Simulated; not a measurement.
# Pt2Tl4, PBE: a self-consistent calculation at fixed positions

Program: an electronic-structure code (development build), plane waves with its own PAW datasets. The cell is a slab in vacuum. It was generated, and needn't be a real material.

## Input

Lengths are in Å, energies in eV and positions fractional. Keys for the starting density, mixing and convergence are left out.

```yaml
crystal:
  lattice:
    - [5.419906, 0.0, 0.0]
    - [2.684554, 4.671547, 0.0]
    - [0.0, 0.0, 20.32564202]
  atoms:
    - { symbol: Pt, position: [0.943694, 0.992049, 0.54192119] }
    - { symbol: Pt, position: [0.426401, 0.992052, 0.54024278] }
    - { symbol: Tl, position: [0.404945, 0.499789, 0.50270697] }
    - { symbol: Tl, position: [0.078287, 0.177238, 0.42798425] }
    - { symbol: Tl, position: [0.919234, 0.497934, 0.58180903] }
    - { symbol: Tl, position: [0.773068, 0.795134, 0.41819097] }
kpoints:
  mp_grid: { grid: [4, 4, 1], shift: [0.0, 0.5, 0.0] }
magnetization:
  spin_polarized: false
scf:
  occupations: { method: fermi_dirac, width: 0.0156 }
  lower_state_search: "off"
hamiltonian:
  pseudopotentials: { kind: paw }
  xc: pbe
efield:
  axis: 3
  dipole_correction: true
  amplitude: -0.298
basis:
  ecutwfc: 420
```

## Result

- Free energy: -70821.0115 eV per cell, -11803.5019 eV per atom (its zero depends on the PAW datasets)
- Energy extrapolated to zero smearing: -70821.0078 eV per cell
- Valence electrons: 88
- k-points at the start of the run: 8
- Spin: not polarised

Electrons near each atom are the smooth valence density's integral over a sphere (radii in Å: Pt 1.40, Tl 1.40). The spheres may overlap, only waves up to 11 Å⁻¹ are summed, and the values aren't ionic charges.

| Atom | Electrons |
|---|---|
| Pt 1 | 17.05 |
| Pt 2 | 17.04 |
| Tl 3 | 11.39 |
| Tl 4 | 11.35 |
| Tl 5 | 11.35 |
| Tl 6 | 11.28 |

Long-wave Fourier components of the smooth valence density, as its integral over the cell times exp(-iG·r), in electrons:

| h k l | d, Å | Re | Im |
|---|---|---|---|
| 0 0 1 | 20.326 | -80.9 | 3.79 |
| 0 0 2 | 10.163 | 62.1 | -7.90 |
| 0 0 3 | 6.775 | -37.4 | 12.3 |
| 0 0 4 | 5.081 | 13.6 | -16.5 |
| 1 0 0 | 4.699 | 11.1 | 2.84 |
| 1 1 0 | 4.677 | -8.86 | -6.44 |
| 0 1 0 | 4.671 | 16.6 | 1.90 |
| 1 0 1 | 4.579 | -7.94 | -1.60 |
| 1 0 -1 | 4.579 | -9.55 | -1.31 |
| 1 1 1 | 4.558 | 6.86 | 6.08 |
| 1 1 -1 | 4.558 | 6.28 | 4.45 |
| 0 1 1 | 4.553 | -15.5 | -2.20 |
| 0 1 -1 | 4.553 | -16.4 | -0.86 |
| 1 0 2 | 4.265 | 1.30 | -1.69 |

This state isn't known to be the ground state.
